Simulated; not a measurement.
# Mo2Rb4O8, r2SCAN: a self-consistent calculation at fixed positions

Program: an electronic-structure code (development build), plane waves with its own PAW datasets. The cell matches entry 2107023 of the Crystallography Open Database, at 0.969 times its volume per atom.

## Input

Lengths are in Å, energies in eV and positions fractional. Keys for the starting density, mixing and convergence are left out.

```yaml
crystal:
  lattice:
    - [6.3443328, 3.09422923, 0.0]
    - [6.3443328, -3.09422923, 0.0]
    - [3.35832489, 0.0, -6.99682771]
  atoms:
    - { symbol: Mo, position: [0.174, 0.174, 0.773] }
    - { symbol: Mo, position: [0.826, 0.826, 0.227] }
    - { symbol: Rb, position: [0.515, 0.515, 0.763] }
    - { symbol: Rb, position: [0.485, 0.485, 0.237] }
    - { symbol: O, position: [0.336, 0.336, 0.623] }
    - { symbol: O, position: [0.664, 0.664, 0.377] }
    - { symbol: O, position: [0.084, 0.084, 0.649] }
    - { symbol: O, position: [0.916, 0.916, 0.351] }
    - { symbol: Rb, position: [0.848, 0.848, 0.731] }
    - { symbol: Rb, position: [0.152, 0.152, 0.269] }
    - { symbol: O, position: [0.38, 0.902, 0.926] }
    - { symbol: O, position: [0.098, 0.62, 0.074] }
    - { symbol: O, position: [0.62, 0.098, 0.074] }
    - { symbol: O, position: [0.902, 0.38, 0.926] }
kpoints:
  mp_grid: { grid: [4, 4, 3], shift: [0.0, 0.0, 0.0] }
magnetization:
  spin_polarized: false
scf:
  occupations: { method: fermi_dirac }
  lower_state_search: "off"
hamiltonian:
  pseudopotentials: { kind: paw }
  xc: r2scan
basis:
  ecutwfc: 500
```

## Result

- Free energy: -27606.0389 eV per cell, -1971.8599 eV per atom (its zero depends on the PAW datasets)
- Energy extrapolated to zero smearing: -27606.0389 eV per cell
- Valence electrons: 112
- k-points at the start of the run: 17
- Spin: not polarised

Electrons near each atom are the smooth valence density's integral over a sphere (radii in Å: Mo 1.40, Rb 1.40, O 0.95). The spheres may overlap, only waves up to 11 Å⁻¹ are summed, and the values aren't ionic charges.

| Atom | Electrons |
|---|---|
| Mo 1 | 13.83 |
| Mo 2 | 13.83 |
| Rb 3 | 7.49 |
| Rb 4 | 7.49 |
| O 5 | 5.65 |
| O 6 | 5.65 |
| O 7 | 5.73 |
| O 8 | 5.73 |
| Rb 9 | 7.49 |
| Rb 10 | 7.49 |
| O 11 | 5.68 |
| O 12 | 5.68 |
| O 13 | 5.68 |
| O 14 | 5.68 |

Long-wave Fourier components of the smooth valence density, as its integral over the cell times exp(-iG·r), in electrons:

| h k l | d, Å | Re | Im |
|---|---|---|---|
| 0 0 1 | 6.997 | 8.55 | 0.00 |
| 1 1 1 | 5.835 | 15.0 | 0.00 |
| 1 1 0 | 5.720 | -8.24 | 0.00 |
| 0 1 0 | 5.443 | 9.35 | 0.00 |
| 1 0 0 | 5.443 | 9.35 | 0.00 |
| 0 1 1 | 4.802 | 17.2 | 0.00 |
| 1 0 1 | 4.802 | 17.2 | 0.00 |
| 0 1 -1 | 3.922 | -18.3 | 0.00 |
| 1 0 -1 | 3.922 | -18.3 | 0.00 |
| 1 1 2 | 3.806 | 22.7 | 0.00 |
| 1 1 -1 | 3.711 | -19.7 | 0.00 |
| 0 0 2 | 3.498 | -26.8 | 0.00 |
| 1 2 1 | 3.474 | -9.36 | 0.00 |
| 2 1 1 | 3.474 | -9.36 | 0.00 |

This state isn't known to be the ground state.
